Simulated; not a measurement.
# Rh4H2, HSE06: a self-consistent calculation at fixed positions

Program: an electronic-structure code (development build), plane waves with its own PAW datasets. The cell is a known structure type with other elements put in, at an estimated volume. It was generated, and needn't be a real material.

## Input

Lengths are in Å, energies in eV and positions fractional. Keys for the starting density, mixing and convergence are left out.

```yaml
crystal:
  lattice:
    - [0.0, 3.136881, 3.136881]
    - [3.136881, 0.0, 3.136881]
    - [3.136881, 3.136881, 0.0]
  atoms:
    - { symbol: Rh, position: [0.625, 0.625, 0.625] }
    - { symbol: Rh, position: [0.125, 0.625, 0.625] }
    - { symbol: Rh, position: [0.625, 0.625, 0.125] }
    - { symbol: Rh, position: [0.625, 0.125, 0.625] }
    - { symbol: H, position: [0.0, 0.0, 0.0] }
    - { symbol: H, position: [0.25, 0.25, 0.25] }
kpoints:
  mp_grid: { grid: [3, 3, 3], shift: [0, 0, 0] }
magnetization:
  spin_polarized: false
scf:
  occupations: { method: fermi_dirac }
hamiltonian:
  pseudopotentials: { kind: paw }
  xc: hse06
basis:
  ecutwfc: 420
```

## Result

The hybrid ran on the mesh above. Its free energy and density were then corrected to a 5×5×5 mesh, by adding the change that a PBE run showed between the two meshes.

- Free energy: -25634.6311 eV per cell, -4272.4385 eV per atom (its zero depends on the PAW datasets)
- Valence electrons: 70
- k-points at the start of the run: 4
- Spin: not polarised

Electrons near each atom are the smooth valence density's integral over a sphere (radii in Å: Rh 1.40, H 0.66). The spheres may overlap, only waves up to 11 Å⁻¹ are summed, and the values aren't ionic charges.

| Atom | Electrons |
|---|---|
| Rh 1 | 17.82 |
| Rh 2 | 17.82 |
| Rh 3 | 17.82 |
| Rh 4 | 17.82 |
| H 5 | 0.44 |
| H 6 | 0.44 |

Long-wave Fourier components of the smooth valence density, as its integral over the cell times exp(-iG·r), in electrons:

| h k l | d, Å | Re | Im |
|---|---|---|---|
| 0 1 0 | 3.622 | -16.6 | 16.6 |
| 1 0 0 | 3.622 | -16.6 | 16.6 |
| 0 0 1 | 3.622 | -16.6 | 16.6 |
| 1 1 1 | 3.622 | -16.6 | -16.6 |
| 1 -1 0 | 2.218 | 0.70 | 0.00 |
| 0 1 -1 | 2.218 | 0.70 | 0.00 |
| 1 0 -1 | 2.218 | 0.70 | 0.00 |
| 1 2 1 | 2.218 | 0.70 | 0.00 |
| 2 1 1 | 2.218 | 0.70 | 0.00 |
| 1 1 2 | 2.218 | 0.70 | 0.00 |
| 0 2 1 | 1.892 | 8.94 | 8.94 |
| 1 2 0 | 1.892 | 8.94 | 8.94 |
| 1 -1 1 | 1.892 | 8.94 | -8.94 |
| 1 -1 -1 | 1.892 | 8.94 | 8.94 |

This state isn't known to be the ground state.
